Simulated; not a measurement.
# SrHGeGa, PBEsol: a self-consistent calculation at fixed positions

Program: an electronic-structure code (development build), plane waves with its own PAW datasets. The cell matches entry 4124013 of the Crystallography Open Database, at 1.011 times its volume per atom.

## Input

Lengths are in Å, energies in eV and positions fractional. Keys for the starting density, mixing and convergence are left out.

```yaml
crystal:
  lattice:
    - [4.237483, 0.0, 0.0]
    - [-2.118741, 3.669772, 0.0]
    - [0.0, 0.0, 4.987204]
  atoms:
    - { symbol: Sr, position: [0.0, 0.0, 0.0] }
    - { symbol: H, position: [0.6667, 0.3333, 0.9056] }
    - { symbol: Ge, position: [0.3333, 0.6667, 0.4402] }
    - { symbol: Ga, position: [0.6667, 0.3333, 0.5585] }
kpoints:
  mp_grid: { grid: [5, 5, 4], shift: [0.0, 0.0, 0.0] }
magnetization:
  spin_polarized: false
scf:
  occupations: { method: fermi_dirac }
  lower_state_search: "off"
hamiltonian:
  pseudopotentials: { kind: paw }
  xc: pbesol
basis:
  ecutwfc: 420
```

## Result

- Free energy: -11506.6051 eV per cell, -2876.6513 eV per atom (its zero depends on the PAW datasets)
- Energy extrapolated to zero smearing: -11506.6028 eV per cell
- Valence electrons: 38
- k-points at the start of the run: 33
- Spin: not polarised

Electrons near each atom are the smooth valence density's integral over a sphere (radii in Å: Sr 1.40, H 0.66, Ge 1.40, Ga 1.40). The spheres may overlap, only waves up to 11 Å⁻¹ are summed, and the values aren't ionic charges.

| Atom | Electrons |
|---|---|
| Sr 1 | 8.05 |
| H 2 | 0.67 |
| Ge 3 | 13.07 |
| Ga 4 | 12.25 |

Long-wave Fourier components of the smooth valence density, as its integral over the cell times exp(-iG·r), in electrons:

| h k l | d, Å | Re | Im |
|---|---|---|---|
| 0 0 1 | 4.987 | -13.7 | 0.07 |
| 1 0 0 | 3.670 | -5.17 | -0.01 |
| 0 1 0 | 3.670 | -5.17 | 0.01 |
| 1 -1 0 | 3.670 | -5.18 | 0.01 |
| 0 1 1 | 2.956 | 19.1 | -0.99 |
| 0 1 -1 | 2.956 | 6.67 | -0.93 |
| 1 0 1 | 2.956 | 6.67 | 0.93 |
| 1 0 -1 | 2.956 | 19.1 | 0.99 |
| 1 -1 1 | 2.956 | 19.1 | -0.99 |
| 1 -1 -1 | 2.956 | 6.68 | -0.93 |
| 0 0 2 | 2.494 | 16.1 | 0.95 |
| 1 1 0 | 2.119 | 17.9 | 0.00 |
| 2 -1 0 | 2.119 | 17.9 | 0.00 |
| 1 -2 0 | 2.119 | 17.9 | 0.00 |

This state isn't known to be the ground state.
